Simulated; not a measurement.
# CaInAuSn2, r2SCAN: a self-consistent calculation at fixed positions

Program: an electronic-structure code (development build), plane waves with its own PAW datasets. The cell is a crystal's, with a point defect. It was generated, and needn't be a real material.

## Input

Lengths are in Å, energies in eV and positions fractional. Keys for the starting density, mixing and convergence are left out.

```yaml
crystal:
  lattice:
    - [0.123619, 4.56409, -0.063283]
    - [4.775288, 0.123619, -0.092815]
    - [2.55662, 2.416923, -5.556816]
  atoms:
    - { symbol: Ca, position: [0.036283, 0.009347, 0.993331] }
    - { symbol: In, position: [0.740116, 0.265019, 0.498938] }
    - { symbol: Au, position: [0.248085, 0.765684, 0.483641] }
    - { symbol: Sn, position: [0.375743, 0.36777, 0.285419] }
    - { symbol: Sn, position: [0.621831, 0.647423, 0.765056] }
kpoints:
  mp_grid: { grid: [4, 4, 4], shift: [0.0, 0.5, 0.5] }
magnetization:
  spin_polarized: false
scf:
  occupations: { method: fermi_dirac }
  lower_state_search: "off"
hamiltonian:
  pseudopotentials: { kind: paw }
  xc: r2scan
basis:
  ecutwfc: 500
```

## Result

- Free energy: -32674.6538 eV per cell, -6534.9308 eV per atom (its zero depends on the PAW datasets)
- Energy extrapolated to zero smearing: -32674.6266 eV per cell
- Valence electrons: 70
- k-points at the start of the run: 32
- Spin: not polarised

Electrons near each atom are the smooth valence density's integral over a sphere (radii in Å: Ca 1.40, In 1.40, Au 1.40, Sn 1.40). The spheres may overlap, only waves up to 11 Å⁻¹ are summed, and the values aren't ionic charges.

| Atom | Electrons |
|---|---|
| Ca 1 | 8.32 |
| In 2 | 11.79 |
| Au 3 | 18.04 |
| Sn 4 | 12.61 |
| Sn 5 | 12.43 |

Long-wave Fourier components of the smooth valence density, as its integral over the cell times exp(-iG·r), in electrons:

| h k l | d, Å | Re | Im |
|---|---|---|---|
| 0 0 1 | 5.474 | -20.5 | -1.17 |
| 0 1 1 | 4.433 | -7.03 | -2.23 |
| 0 1 0 | 4.312 | -5.76 | 5.40 |
| 1 0 1 | 4.247 | -7.56 | 5.80 |
| 1 0 0 | 4.170 | -8.43 | -6.86 |
| 1 1 1 | 3.384 | 2.21 | -5.04 |
| 1 -1 0 | 3.212 | 2.49 | -2.69 |
| 0 1 2 | 2.952 | 14.6 | -0.02 |
| 1 1 2 | 2.939 | 23.5 | 0.40 |
| 1 0 2 | 2.885 | 19.2 | -8.38 |
| 0 1 -1 | 2.846 | 16.3 | -2.88 |
| 1 1 0 | 2.821 | 22.0 | -2.63 |
| 1 0 -1 | 2.814 | 17.7 | 4.37 |
| 1 -1 -1 | 2.779 | 23.6 | 0.20 |

This state isn't known to be the ground state.
